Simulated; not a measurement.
# F12Bi2Ag, a composed functional: a self-consistent calculation at fixed positions

Program: an electronic-structure code (development build), plane waves with its own PAW datasets. The cell matches entry 4331385 of the Crystallography Open Database, at 1.005 times its volume per atom.

## Input

Lengths are in Å, energies in eV and positions fractional. Keys for the starting density, mixing and convergence are left out.

```yaml
crystal:
  lattice:
    - [5.227264, 0.0, 0.0]
    - [2.354903, 5.068562, 0.0]
    - [0.167126, 2.29642, 8.648617]
  atoms:
    - { symbol: F, position: [0.323, 0.245, 0.223] }
    - { symbol: F, position: [0.677, 0.755, 0.777] }
    - { symbol: F, position: [0.134, 0.789, 0.286] }
    - { symbol: F, position: [0.866, 0.211, 0.714] }
    - { symbol: F, position: [0.682, 0.764, 0.126] }
    - { symbol: F, position: [0.318, 0.236, 0.874] }
    - { symbol: F, position: [0.771, 0.237, 0.37] }
    - { symbol: F, position: [0.229, 0.763, 0.63] }
    - { symbol: Bi, position: [0.7261, 0.01872, 0.22639] }
    - { symbol: Bi, position: [0.2739, 0.98128, 0.77361] }
    - { symbol: F, position: [0.684, 0.773, 0.427] }
    - { symbol: F, position: [0.316, 0.227, 0.573] }
    - { symbol: F, position: [0.8, 0.25, 0.048] }
    - { symbol: F, position: [0.2, 0.75, 0.952] }
    - { symbol: Ag, position: [0.5, 0.5, 0.5] }
kpoints:
  mp_grid: { grid: [4, 4, 2], shift: [0.0, 0.5, 0.5] }
magnetization:
  spin_polarized: false
scf:
  occupations: { method: gaussian, width: 0.0808 }
  lower_state_search: "off"
hamiltonian:
  pseudopotentials: { kind: paw }
  xc: { exchange: r2scan, correlation: pbesol }
basis:
  ecutwfc: 500
```

## Result

- Free energy: -42192.5670 eV per cell, -2812.8378 eV per atom (its zero depends on the PAW datasets)
- Energy extrapolated to zero smearing: -42192.5612 eV per cell
- Valence electrons: 133
- k-points at the start of the run: 16
- Spin: not polarised

Electrons near each atom are the smooth valence density's integral over a sphere (radii in Å: F 0.96, Bi 1.40, Ag 1.40). The spheres may overlap, only waves up to 11 Å⁻¹ are summed, and the values aren't ionic charges.

| Atom | Electrons |
|---|---|
| F 1 | 6.73 |
| F 2 | 6.73 |
| F 3 | 6.75 |
| F 4 | 6.75 |
| F 5 | 6.73 |
| F 6 | 6.73 |
| F 7 | 6.74 |
| F 8 | 6.74 |
| Bi 9 | 13.37 |
| Bi 10 | 13.37 |
| F 11 | 6.75 |
| F 12 | 6.75 |
| F 13 | 6.73 |
| F 14 | 6.73 |
| Ag 15 | 17.83 |

Long-wave Fourier components of the smooth valence density, as the integral over the cell of the density times exp(-iG·r), in electrons:

| h k l | d, Å | Re | Im |
|---|---|---|---|
| 0 0 1 | 8.649 | -13.4 | 0.00 |
| 0 1 0 | 4.899 | 13.5 | 0.00 |
| 0 1 1 | 4.827 | 15.2 | 0.00 |
| 1 0 0 | 4.720 | -20.7 | 0.00 |
| 1 1 0 | 4.499 | 14.8 | 0.00 |
| 0 0 2 | 4.324 | -10.6 | 0.00 |
| 1 0 -1 | 4.317 | -10.2 | 0.00 |
| 1 1 1 | 4.254 | 10.5 | 0.00 |
| 1 0 1 | 3.988 | 39.1 | 0.00 |
| 0 1 -1 | 3.859 | 16.2 | 0.00 |
| 1 1 -1 | 3.772 | -36.4 | 0.00 |
| 0 1 2 | 3.755 | -35.9 | 0.00 |
| 1 1 2 | 3.374 | 17.8 | 0.00 |
| 1 0 -2 | 3.349 | -15.2 | 0.00 |

This state isn't known to be the ground state.
